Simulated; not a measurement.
# MoIr, r2SCAN with spin-orbit coupling: a self-consistent calculation at fixed positions

Program: an electronic-structure code (development build), plane waves with its own PAW datasets. The cell is a known structure type with other elements put in, at an estimated volume. It was generated, and needn't be a real material.

## Input

Lengths are in Å, energies in eV and positions fractional. Keys for the starting density, mixing and convergence are left out.

```yaml
crystal:
  lattice:
    - [3.006908, 0.0, 0.0]
    - [0.0, 3.006908, 0.0]
    - [0.0, 0.0, 3.355391]
  atoms:
    - { symbol: Mo, position: [0.5, 0.5, 0.5] }
    - { symbol: Ir, position: [0.0, 0.0, 0.0] }
kpoints:
  mp_grid: { grid: [6, 6, 5], shift: [0.5, 0.5, 0.5] }
magnetization:
  noncollinear: true
  spin_orbit: true
scf:
  occupations: { method: fermi_dirac, width: 0.0102 }
hamiltonian:
  pseudopotentials: { kind: paw_fr }
  xc: r2scan
basis:
  ecutwfc: 500
```

## Result

- Free energy: -16885.4716 eV per cell, -8442.7358 eV per atom (its zero depends on the PAW datasets)
- Energy extrapolated to zero smearing: -16885.4711 eV per cell
- Valence electrons: 31
- k-points at the start of the run: 18
- Spin: spinor wavefunctions, with every site's spin moment under 0.01 μB

Electrons near each atom are the smooth valence density's integral over a sphere (radii in Å: Mo 1.40, Ir 1.40). The spheres may overlap, only waves up to 11 Å⁻¹ are summed, and the values aren't ionic charges.

| Atom | Electrons |
|---|---|
| Mo 1 | 12.78 |
| Ir 2 | 16.19 |

Long-wave Fourier components of the smooth valence density, as the integral over the cell of the density times exp(-iG·r), in electrons:

| h k l | d, Å | Re | Im |
|---|---|---|---|
| 0 0 1 | 3.355 | 2.38 | 0.00 |
| 0 1 0 | 3.007 | 2.30 | 0.00 |
| 1 0 0 | 3.007 | 2.30 | 0.00 |
| 0 1 1 | 2.239 | 12.1 | 0.00 |
| 0 1 -1 | 2.239 | 12.1 | 0.00 |
| 1 0 1 | 2.239 | 12.1 | 0.00 |
| 1 0 -1 | 2.239 | 12.1 | 0.00 |
| 1 1 0 | 2.126 | 11.1 | 0.00 |
| 1 -1 0 | 2.126 | 11.1 | 0.00 |
| 1 1 1 | 1.796 | 1.05 | 0.00 |
| 1 1 -1 | 1.796 | 1.05 | 0.00 |
| 1 -1 1 | 1.796 | 1.05 | 0.00 |
| 1 -1 -1 | 1.796 | 1.05 | 0.00 |
| 0 0 2 | 1.678 | 6.80 | 0.00 |

This state isn't known to be the ground state.
